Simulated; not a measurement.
# Co3Ta, PBE +U: a self-consistent calculation at fixed positions

Program: an electronic-structure code (development build), plane waves with its own PAW datasets. The cell matches entry 1525075 of the Crystallography Open Database, at 1.023 times its volume per atom.

## Input

Lengths are in Å, energies in eV and positions fractional. Keys for the starting density, mixing and convergence are left out.

```yaml
crystal:
  lattice:
    - [3.697577, 0.0, 0.0]
    - [0.0, 3.697577, 0.0]
    - [0.0, 0.0, 3.697577]
  atoms:
    - { symbol: Co, position: [0.0, 0.5, 0.5], spin: 3.0 }
    - { symbol: Co, position: [0.5, 0.0, 0.5], spin: 3.0 }
    - { symbol: Co, position: [0.5, 0.5, 0.0], spin: 3.0 }
    - { symbol: Ta, position: [0.0, 0.0, 0.0] }
kpoints:
  mp_grid: { grid: [5, 5, 5], shift: [0.0, 0.0, 0.0] }
magnetization:
  spin_polarized: true
scf:
  occupations: { method: fermi_dirac }
hamiltonian:
  pseudopotentials: { kind: paw }
  xc: pbe
  hubbard:
    sites: [{ species: Co, l: d, u_eff: 3.78 }]
    projectors: all-electron-ortho-atomic
basis:
  ecutwfc: 420
```

## Result

- Free energy: -25303.6905 eV per cell, -6325.9226 eV per atom (its zero depends on the PAW datasets)
- Energy extrapolated to zero smearing: -25303.6521 eV per cell
- Valence electrons: 64
- k-points at the start of the run: 63 (the crystal's symmetry wasn't imposed)
- Spin: collinear
- Total spin moment of the cell: about 1.1 μB

Electrons near each atom are the smooth valence density's integral over a sphere (radii in Å: Co 1.39, Ta 1.40). The spheres may overlap, only waves up to 11 Å⁻¹ are summed, and the values aren't ionic charges. The spin moments are the program's own, from other spheres that don't overlap.

| Atom | Electrons | Spin moment, μB |
|---|---|---|
| Co 1 | 16.97 | 1.59 |
| Co 2 | 16.97 | 1.66 |
| Co 3 | 16.96 | -1.72 |
| Ta 4 | 11.44 | -0.19 |

Long-wave Fourier components of the smooth valence density, as its integral over the cell times exp(-iG·r), in electrons:

| h k l | d, Å | Re | Im |
|---|---|---|---|
| 0 0 1 | 3.698 | -5.72 | 0.00 |
| 0 1 0 | 3.698 | -5.76 | 0.00 |
| 1 0 0 | 3.698 | -5.76 | 0.00 |
| 0 1 1 | 2.615 | -6.16 | 0.00 |
| 0 1 -1 | 2.615 | -6.16 | 0.00 |
| 1 0 1 | 2.615 | -6.17 | 0.00 |
| 1 0 -1 | 2.615 | -6.17 | 0.00 |
| 1 1 0 | 2.615 | -6.21 | 0.00 |
| 1 -1 0 | 2.615 | -6.21 | 0.00 |
| 1 1 1 | 2.135 | 34.1 | 0.00 |
| 1 1 -1 | 2.135 | 34.1 | 0.00 |
| 1 -1 1 | 2.135 | 34.1 | 0.00 |
| 1 -1 -1 | 2.135 | 34.1 | 0.00 |
| 0 0 2 | 1.849 | 29.6 | 0.00 |

This state isn't known to be the ground state.
